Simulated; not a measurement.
# CuO2Ca2Br2, r2SCAN: a self-consistent calculation at fixed positions

Program: an electronic-structure code (development build), plane waves with its own PAW datasets. The cell is strained, with displaced atoms. It was generated, and needn't be a real material.

## Input

Lengths are in Å, energies in eV and positions fractional. Keys for the starting density, mixing and convergence are left out.

```yaml
crystal:
  lattice:
    - [0.065209, 3.627725, 0.047615]
    - [3.778047, 0.065209, -0.040405]
    - [2.011635, 1.7404, -8.813971]
  atoms:
    - { symbol: Cu, position: [0.015728, 0.971081, 0.004906] }
    - { symbol: O, position: [0.474456, 0.013557, 0.9962] }
    - { symbol: O, position: [0.9939, 0.539147, 0.990319] }
    - { symbol: Ca, position: [0.409897, 0.392398, 0.187991] }
    - { symbol: Ca, position: [0.563529, 0.600193, 0.816931] }
    - { symbol: Br, position: [0.149018, 0.164483, 0.659584] }
    - { symbol: Br, position: [0.830999, 0.817026, 0.327101] }
kpoints:
  mp_grid: { grid: [5, 5, 2], shift: [0.0, 0.0, 0.5] }
magnetization:
  spin_polarized: true
scf:
  occupations: { method: cold, width: 0.2196 }
hamiltonian:
  pseudopotentials: { kind: paw }
  xc: r2scan
basis:
  ecutwfc: 500
```

## Result

- Free energy: -17005.7818 eV per cell, -2429.3974 eV per atom (its zero depends on the PAW datasets)
- Energy extrapolated to zero smearing: -17005.7814 eV per cell
- Valence electrons: 65
- k-points at the start of the run: 25
- Spin: collinear, with every site's spin moment under 0.01 μB

Electrons near each atom are the smooth valence density's integral over a sphere (radii in Å: Cu 1.40, O 0.95, Ca 1.40, Br 1.40). The spheres may overlap, only waves up to 11 Å⁻¹ are summed, and the values aren't ionic charges.

| Atom | Electrons |
|---|---|
| Cu 1 | 20.43 |
| O 2 | 5.87 |
| O 3 | 5.85 |
| Ca 4 | 8.53 |
| Ca 5 | 8.57 |
| Br 6 | 6.21 |
| Br 7 | 6.23 |

Long-wave Fourier components of the smooth valence density, as its integral over the cell times exp(-iG·r), in electrons:

| h k l | d, Å | Re | Im |
|---|---|---|---|
| 0 0 1 | 8.814 | 30.8 | -0.40 |
| 0 0 2 | 4.407 | 12.6 | -0.22 |
| 0 1 1 | 3.708 | 8.43 | 3.32 |
| 0 1 0 | 3.676 | 8.83 | 3.61 |
| 1 0 0 | 3.569 | 8.30 | -2.83 |
| 1 0 1 | 3.533 | 8.96 | -2.73 |
| 0 1 2 | 3.208 | 9.53 | 1.21 |
| 0 1 -1 | 3.146 | 11.1 | 4.05 |
| 1 0 -1 | 3.121 | 9.30 | -1.77 |
| 1 0 2 | 3.050 | 11.6 | -3.29 |
| 0 0 3 | 2.938 | 18.2 | 1.00 |
| 1 1 1 | 2.663 | 19.9 | 2.56 |
| 0 1 3 | 2.605 | 24.8 | 1.52 |
| 1 -1 0 | 2.570 | 18.7 | -5.27 |

This state isn't known to be the ground state.
